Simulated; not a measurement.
# KMnO3, HSE06: a self-consistent calculation at fixed positions

Program: an electronic-structure code (development build), plane waves with its own PAW datasets. The cell is a known structure type with other elements put in, at an estimated volume. It was generated, and needn't be a real material.

## Input

Lengths are in Å, energies in eV and positions fractional. Keys for the starting density, mixing and convergence are left out.

```yaml
crystal:
  lattice:
    - [3.9852119, 0.0, 0.0]
    - [0.0, 3.92854947, 0.0]
    - [-0.00698724, 0.0, 3.95666389]
  atoms:
    - { symbol: K, position: [0.9, 0.0, 0.8983] }
    - { symbol: Mn, position: [0.416, 0.5, 0.3803], spin: 4.5 }
    - { symbol: O, position: [0.3733, 0.0, 0.393] }
    - { symbol: O, position: [0.3821, 0.5, 0.896] }
    - { symbol: O, position: [0.8769, 0.5, 0.397] }
kpoints:
  mp_grid: { grid: [5, 5, 5], shift: [0, 0, 0] }
magnetization:
  spin_polarized: true
scf:
  occupations: { method: fermi_dirac }
hamiltonian:
  pseudopotentials: { kind: paw }
  xc: hse06
basis:
  ecutwfc: 420
```

## Result

- Free energy: -7136.0979 eV per cell, -1427.2196 eV per atom (its zero depends on the PAW datasets)
- Energy extrapolated to zero smearing: -7136.0855 eV per cell
- Valence electrons: 42
- k-points at the start of the run: 39
- Spin: collinear
- Total spin moment of the cell: about 2.0 μB

Electrons near each atom are the smooth valence density's integral over a sphere (radii in Å: K 1.40, Mn 1.40, O 0.95). The spheres may overlap, only waves up to 11 Å⁻¹ are summed, and the values aren't ionic charges. The spin moments are the program's own, from other spheres that don't overlap.

| Atom | Electrons | Spin moment, μB |
|---|---|---|
| K 1 | 7.92 | 0.00 |
| Mn 2 | 15.07 | 2.96 |
| O 3 | 5.54 | -0.57 |
| O 4 | 5.54 | -0.58 |
| O 5 | 5.63 | -0.18 |

Long-wave Fourier components of the smooth valence density, as its integral over the cell times exp(-iG·r), in electrons:

| h k l | d, Å | Re | Im |
|---|---|---|---|
| 1 0 0 | 3.985 | -8.61 | -5.63 |
| 0 0 1 | 3.957 | -7.49 | -7.37 |
| 0 1 0 | 3.929 | -10.4 | 0.00 |
| 1 0 -1 | 2.810 | 9.92 | -2.66 |
| 1 0 1 | 2.805 | 3.26 | 9.55 |
| 1 1 0 | 2.798 | 9.28 | 4.43 |
| 1 -1 0 | 2.798 | 9.28 | 4.43 |
| 0 1 1 | 2.788 | 7.67 | 6.88 |
| 0 1 -1 | 2.788 | 7.67 | -6.88 |
| 1 1 -1 | 2.286 | 6.00 | 3.08 |
| 1 -1 -1 | 2.286 | 6.00 | 3.08 |
| 1 1 1 | 2.283 | 0.16 | 5.90 |
| 1 -1 1 | 2.283 | 0.16 | 5.90 |
| 2 0 0 | 1.993 | 4.81 | 18.4 |

This state isn't known to be the ground state.
